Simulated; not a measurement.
# Cr2Ir3Er, r2SCAN: a self-consistent calculation at fixed positions

Program: an electronic-structure code (development build), plane waves with its own PAW datasets. The cell is a known structure type with other elements put in, at an estimated volume. It was generated, and needn't be a real material.

## Input

Lengths are in Å, energies in eV and positions fractional. Keys for the starting density, mixing and convergence are left out.

```yaml
crystal:
  lattice:
    - [5.589486, 0.0, 0.0]
    - [2.794743, -4.845978, 0.0]
    - [0.067107, 0.0, -3.203771]
  atoms:
    - { symbol: Cr, position: [0.333, 0.334, 0.0] }
    - { symbol: Cr, position: [0.667, 0.666, 0.0] }
    - { symbol: Ir, position: [0.5, 0.5, 0.5] }
    - { symbol: Ir, position: [0.0, 0.5, 0.5] }
    - { symbol: Ir, position: [0.5, 0.0, 0.5] }
    - { symbol: Er, position: [0.0, 0.0, 0.0] }
kpoints:
  mp_grid: { grid: [4, 4, 6], shift: [0.0, 0.5, 0.5] }
magnetization:
  spin_polarized: false
scf:
  occupations: { method: fermi_dirac, width: 0.0127 }
  lower_state_search: standard
hamiltonian:
  pseudopotentials: { kind: paw }
  xc: r2scan
basis:
  ecutwfc: 500
```

## Result

- Free energy: -54704.5265 eV per cell, -9117.4211 eV per atom (its zero depends on the PAW datasets)
- Valence electrons: 101
- Spin: not polarised

Electrons near each atom are the smooth valence density's integral over a sphere (radii in Å: Cr 1.40, Ir 1.40, Er 1.40). The spheres may overlap, only waves up to 11 Å⁻¹ are summed, and the values aren't ionic charges.

| Atom | Electrons |
|---|---|
| Cr 1 | 15.10 |
| Cr 2 | 15.10 |
| Ir 3 | 16.66 |
| Ir 4 | 16.66 |
| Ir 5 | 16.65 |
| Er 6 | 20.05 |

Long-wave Fourier components of the smooth valence density, as its integral over the cell times exp(-iG·r), in electrons:

| h k l | d, Å | Re | Im |
|---|---|---|---|
| 0 1 0 | 4.846 | -7.32 | 0.00 |
| 1 0 0 | 4.841 | -7.19 | 0.00 |
| 1 1 0 | 4.841 | -7.19 | 0.00 |
| 0 0 1 | 3.204 | 3.08 | 0.00 |
| 1 2 0 | 2.797 | 22.4 | 0.00 |
| 1 -1 0 | 2.797 | 22.4 | 0.00 |
| 2 1 0 | 2.794 | 22.4 | 0.00 |
| 1 0 1 | 2.694 | 13.7 | 0.00 |
| 1 1 1 | 2.694 | 13.7 | 0.00 |
| 0 1 1 | 2.672 | 13.5 | 0.00 |
| 0 1 -1 | 2.672 | 13.5 | 0.00 |
| 1 0 -1 | 2.650 | 13.5 | 0.00 |
| 1 1 -1 | 2.650 | 13.5 | 0.00 |
| 0 2 0 | 2.423 | 27.8 | 0.00 |

This state isn't known to be the ground state.
